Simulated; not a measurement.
# CaC, PBE: a self-consistent calculation at fixed positions

Program: an electronic-structure code (development build), plane waves with its own PAW datasets. The cell is a known structure type with other elements put in, at an estimated volume. It was generated, and needn't be a real material.

## Input

Lengths are in Å, energies in eV and positions fractional. Keys for the starting density, mixing and convergence are left out.

```yaml
crystal:
  lattice:
    - [0.0, 2.501266, 2.501266]
    - [2.501266, 0.0, 2.501266]
    - [2.501266, 2.501266, 0.0]
  atoms:
    - { symbol: Ca, position: [0.5, 0.5, 0.5] }
    - { symbol: C, position: [0.0, 0.0, 0.0] }
kpoints:
  mp_grid: { grid: [6, 6, 6], shift: [0.0, 0.0, 0.0] }
magnetization:
  spin_polarized: false
scf:
  occupations: { method: methfessel_paxton, width: 0.0636 }
  lower_state_search: "off"
hamiltonian:
  pseudopotentials: { kind: paw }
  xc: pbe
basis:
  ecutwfc: 420
```

## Result

- Free energy: -2065.1150 eV per cell, -1032.5575 eV per atom (its zero depends on the PAW datasets)
- Energy extrapolated to zero smearing: -2065.1144 eV per cell
- Valence electrons: 14
- k-points at the start of the run: 16
- Spin: not polarised

Electrons near each atom are the smooth valence density's integral over a sphere (radii in Å: Ca 1.40, C 1.06). The spheres may overlap, only waves up to 11 Å⁻¹ are summed, and the values aren't ionic charges.

| Atom | Electrons |
|---|---|
| Ca 1 | 8.73 |
| C 2 | 3.41 |

Long-wave Fourier components of the smooth valence density, as its integral over the cell times exp(-iG·r), in electrons:

| h k l | d, Å | Re | Im |
|---|---|---|---|
| 0 0 1 | 2.888 | -3.25 | 0.00 |
| 0 1 0 | 2.888 | -3.25 | 0.00 |
| 1 0 0 | 2.888 | -3.25 | 0.00 |
| 1 1 1 | 2.888 | -3.25 | 0.00 |
| 0 1 1 | 2.501 | 6.58 | 0.00 |
| 1 0 1 | 2.501 | 6.58 | 0.00 |
| 1 1 0 | 2.501 | 6.58 | 0.00 |
| 0 1 -1 | 1.769 | 3.69 | 0.00 |
| 1 0 -1 | 1.769 | 3.69 | 0.00 |
| 1 1 2 | 1.769 | 3.69 | 0.00 |
| 1 2 1 | 1.769 | 3.69 | 0.00 |
| 1 -1 0 | 1.769 | 3.69 | 0.00 |
| 2 1 1 | 1.769 | 3.69 | 0.00 |
| 0 1 2 | 1.508 | -1.62 | 0.00 |

This state isn't known to be the ground state.
